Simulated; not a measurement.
# PbS4Cd, r2SCAN: a self-consistent calculation at fixed positions

Program: an electronic-structure code (development build), plane waves with its own PAW datasets. The cell is a known structure type with other elements put in, at an estimated volume. It was generated, and needn't be a real material.

## Input

Lengths are in Å, energies in eV and positions fractional. Keys for the starting density, mixing and convergence are left out.

```yaml
crystal:
  lattice:
    - [0.0, 0.0, 4.429756]
    - [5.872239, -5.872239, 2.214878]
    - [5.872239, 5.872239, -2.214878]
  atoms:
    - { symbol: Pb, position: [0.0, 0.0, 0.0] }
    - { symbol: S, position: [0.424, 0.014, 0.282] }
    - { symbol: S, position: [0.562, 0.282, 0.986] }
    - { symbol: S, position: [0.156, 0.986, 0.718] }
    - { symbol: S, position: [0.858, 0.718, 0.014] }
    - { symbol: Cd, position: [0.75, 0.5, 0.5] }
kpoints:
  mp_grid: { grid: [4, 2, 2], shift: [0.5, 0.0, 0.0] }
magnetization:
  spin_polarized: false
scf:
  occupations: { method: gaussian, width: 0.0882 }
  lower_state_search: "off"
hamiltonian:
  pseudopotentials: { kind: paw }
  xc: r2scan
basis:
  ecutwfc: 500
```

## Result

- Free energy: -23804.7485 eV per cell, -3967.4581 eV per atom (its zero depends on the PAW datasets)
- Energy extrapolated to zero smearing: -23804.6993 eV per cell
- Valence electrons: 58
- k-points at the start of the run: 8
- Spin: not polarised

Electrons near each atom are the smooth valence density's integral over a sphere (radii in Å: Pb 1.40, S 1.32, Cd 1.40). The spheres may overlap, only waves up to 11 Å⁻¹ are summed, and the values aren't ionic charges.

| Atom | Electrons |
|---|---|
| Pb 1 | 11.85 |
| S 2 | 4.89 |
| S 3 | 4.89 |
| S 4 | 4.89 |
| S 5 | 4.89 |
| Cd 6 | 18.46 |

Long-wave Fourier components of the smooth valence density, as its integral over the cell times exp(-iG·r), in electrons:

| h k l | d, Å | Re | Im |
|---|---|---|---|
| 0 0 1 | 8.305 | 2.51 | 0.00 |
| 0 1 0 | 8.305 | 2.51 | 0.00 |
| 0 1 1 | 5.872 | 25.1 | 0.00 |
| 0 1 -1 | 5.872 | 25.1 | 0.00 |
| 0 0 2 | 4.152 | 25.8 | 0.00 |
| 0 2 0 | 4.152 | 25.8 | 0.00 |
| 1 0 0 | 4.145 | 7.18 | 15.4 |
| 1 0 -1 | 4.145 | 7.18 | -15.4 |
| 1 1 0 | 4.145 | 7.18 | -15.4 |
| 1 1 -1 | 4.145 | 7.18 | 15.4 |
| 0 1 2 | 3.714 | -12.5 | 0.00 |
| 0 1 -2 | 3.714 | -15.3 | 0.00 |
| 0 2 1 | 3.714 | -15.3 | 0.00 |
| 0 2 -1 | 3.714 | -12.5 | 0.00 |

This state isn't known to be the ground state.
